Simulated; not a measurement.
# Te2Cu3O6Br2, LDA +U: a self-consistent calculation at fixed positions

Program: an electronic-structure code (development build), plane waves with its own PAW datasets. The cell is disordered. It was generated, and needn't be a real material.

## Input

Lengths are in Å, energies in eV and positions fractional. Keys for the starting density, mixing and convergence are left out.

```yaml
crystal:
  lattice:
    - [6.829269, -0.297917, -1.136232]
    - [-0.508481, 5.992217, 1.221568]
    - [-0.206916, 0.328174, 6.409468]
  atoms:
    - { symbol: Te, position: [0.239138, 0.366985, 0.387356] }
    - { symbol: Te, position: [0.920208, 0.236696, 0.694119] }
    - { symbol: Cu, position: [0.517204, 0.261795, 0.837516] }
    - { symbol: Cu, position: [0.626401, 0.77199, 0.905372] }
    - { symbol: O, position: [0.552748, 0.991541, 0.219185] }
    - { symbol: O, position: [0.298847, 0.597873, 0.700076] }
    - { symbol: O, position: [0.177724, 0.40921, 0.975224] }
    - { symbol: O, position: [0.035037, 0.703885, 0.369226] }
    - { symbol: Cu, position: [0.664817, 0.603166, 0.405878] }
    - { symbol: O, position: [0.766926, 0.266992, 0.272093] }
    - { symbol: O, position: [0.570404, 0.064965, 0.527527] }
    - { symbol: Br, position: [0.191344, 0.98293, 0.079047] }
    - { symbol: Br, position: [0.99616, 0.752066, 0.735816] }
kpoints:
  mp_grid: { grid: [3, 3, 3], shift: [0.0, 0.0, 0.5] }
magnetization:
  spin_polarized: true
scf:
  occupations: { method: fermi_dirac }
hamiltonian:
  pseudopotentials: { kind: paw }
  xc: lda
  hubbard:
    projectors: all-electron-ortho-atomic
    sites: [{ species: Cu, l: d, u_eff: 2.04 }]
basis:
  ecutwfc: 420
```

## Result

- Free energy: -42010.2189 eV per cell, -3231.5553 eV per atom (its zero depends on the PAW datasets)
- Energy extrapolated to zero smearing: -42010.0663 eV per cell
- Valence electrons: 139
- k-points at the start of the run: 14
- Spin: collinear
- Total spin moment of the cell: about 2.5 μB

Electrons near each atom are the smooth valence density's integral over a sphere (radii in Å: Te 1.40, Cu 1.40, O 0.95, Br 1.40). The spheres may overlap, only waves up to 11 Å⁻¹ are summed, and the values aren't ionic charges. The spin moments are the program's own, from other spheres that don't overlap.

| Atom | Electrons | Spin moment, μB |
|---|---|---|
| Te 1 | 13.65 | -0.04 |
| Te 2 | 13.69 | -0.03 |
| Cu 3 | 17.90 | 0.01 |
| Cu 4 | 17.85 | 0.03 |
| O 5 | 5.18 | 0.38 |
| O 6 | 5.23 | 0.46 |
| O 7 | 5.27 | 0.12 |
| O 8 | 5.24 | 0.06 |
| Cu 9 | 17.90 | 0.01 |
| O 10 | 5.17 | 0.84 |
| O 11 | 5.21 | 0.62 |
| Br 12 | 5.79 | -0.01 |
| Br 13 | 5.84 | 0.01 |

Long-wave Fourier components of the smooth valence density, as its integral over the cell times exp(-iG·r), in electrons:

| h k l | d, Å | Re | Im |
|---|---|---|---|
| 1 0 0 | 6.750 | -21.8 | 15.7 |
| 0 0 1 | 6.129 | -6.72 | 13.8 |
| 0 1 0 | 5.902 | -15.9 | -8.67 |
| 1 0 -1 | 4.965 | -6.81 | 1.10 |
| 0 1 1 | 4.837 | 25.2 | 7.88 |
| 1 -1 0 | 4.713 | 11.1 | 8.78 |
| 1 -1 -1 | 4.426 | 5.39 | 4.82 |
| 1 1 0 | 4.215 | -16.6 | 3.10 |
| 1 0 1 | 4.204 | -15.4 | -6.95 |
| 0 1 -1 | 3.837 | 6.86 | -1.53 |
| 1 1 1 | 3.573 | -14.2 | 12.2 |
| 1 1 -1 | 3.381 | 3.64 | -5.13 |
| 2 0 0 | 3.375 | 3.29 | -35.1 |
| 1 -1 1 | 3.293 | -5.93 | -1.50 |

This state isn't known to be the ground state.
